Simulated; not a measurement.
# NiMgSb, PBE: a self-consistent calculation at fixed positions

Program: an electronic-structure code (development build), plane waves with its own PAW datasets. The cell is a known structure type with other elements put in, then strained and with its atoms displaced. It was generated, and needn't be a real material.

## Input

Lengths are in Å, energies in eV and positions fractional. Keys for the starting density, mixing and convergence are left out.

```yaml
crystal:
  lattice:
    - [-0.030428, 3.010711, 2.956423]
    - [3.020373, -0.018531, 2.944525]
    - [2.946362, 2.924803, 0.05548]
  atoms:
    - { symbol: Ni, position: [0.970513, 0.016657, 0.025974] }
    - { symbol: Mg, position: [0.291119, 0.223291, 0.248561] }
    - { symbol: Sb, position: [0.739062, 0.780479, 0.759498] }
kpoints:
  mp_grid: { grid: [5, 5, 5], shift: [0.0, 0.0, 0.0] }
magnetization:
  spin_polarized: false
scf:
  occupations: { method: fermi_dirac }
  lower_state_search: "off"
hamiltonian:
  pseudopotentials: { kind: paw }
  xc: pbe
basis:
  ecutwfc: 420
```

## Result

- Free energy: -14248.9268 eV per cell, -4749.6423 eV per atom (its zero depends on the PAW datasets)
- Energy extrapolated to zero smearing: -14248.9077 eV per cell
- Valence electrons: 43
- k-points at the start of the run: 63
- Spin: not polarised

Electrons near each atom are the smooth valence density's integral over a sphere (radii in Å: Ni 1.38, Mg 1.40, Sb 1.40). The spheres may overlap, only waves up to 11 Å⁻¹ are summed, and the values aren't ionic charges.

| Atom | Electrons |
|---|---|
| Ni 1 | 18.01 |
| Mg 2 | 9.27 |
| Sb 3 | 13.38 |

Long-wave Fourier components of the smooth valence density, as the integral over the cell of the density times exp(-iG·r), in electrons:

| h k l | d, Å | Re | Im |
|---|---|---|---|
| 1 0 0 | 3.473 | 11.7 | 5.32 |
| 0 1 0 | 3.453 | 17.6 | 0.75 |
| 1 1 1 | 3.427 | 13.3 | -3.38 |
| 0 0 1 | 3.342 | 14.8 | -0.14 |
| 0 1 1 | 2.997 | -2.40 | -2.68 |
| 1 0 1 | 2.975 | -2.06 | 1.98 |
| 1 1 0 | 2.922 | -2.16 | 2.80 |
| 1 -1 0 | 2.150 | 22.2 | 2.32 |
| 2 1 1 | 2.109 | 22.6 | -1.55 |
| 1 2 1 | 2.108 | 22.4 | -3.78 |
| 1 0 -1 | 2.076 | 21.8 | 2.91 |
| 1 1 2 | 2.075 | 22.2 | -4.51 |
| 0 1 -1 | 2.061 | 22.5 | 0.77 |
| 0 2 1 | 1.823 | 4.87 | -3.12 |

This state isn't known to be the ground state. Spin polarisation was switched off, and a magnetic state may lie much lower.
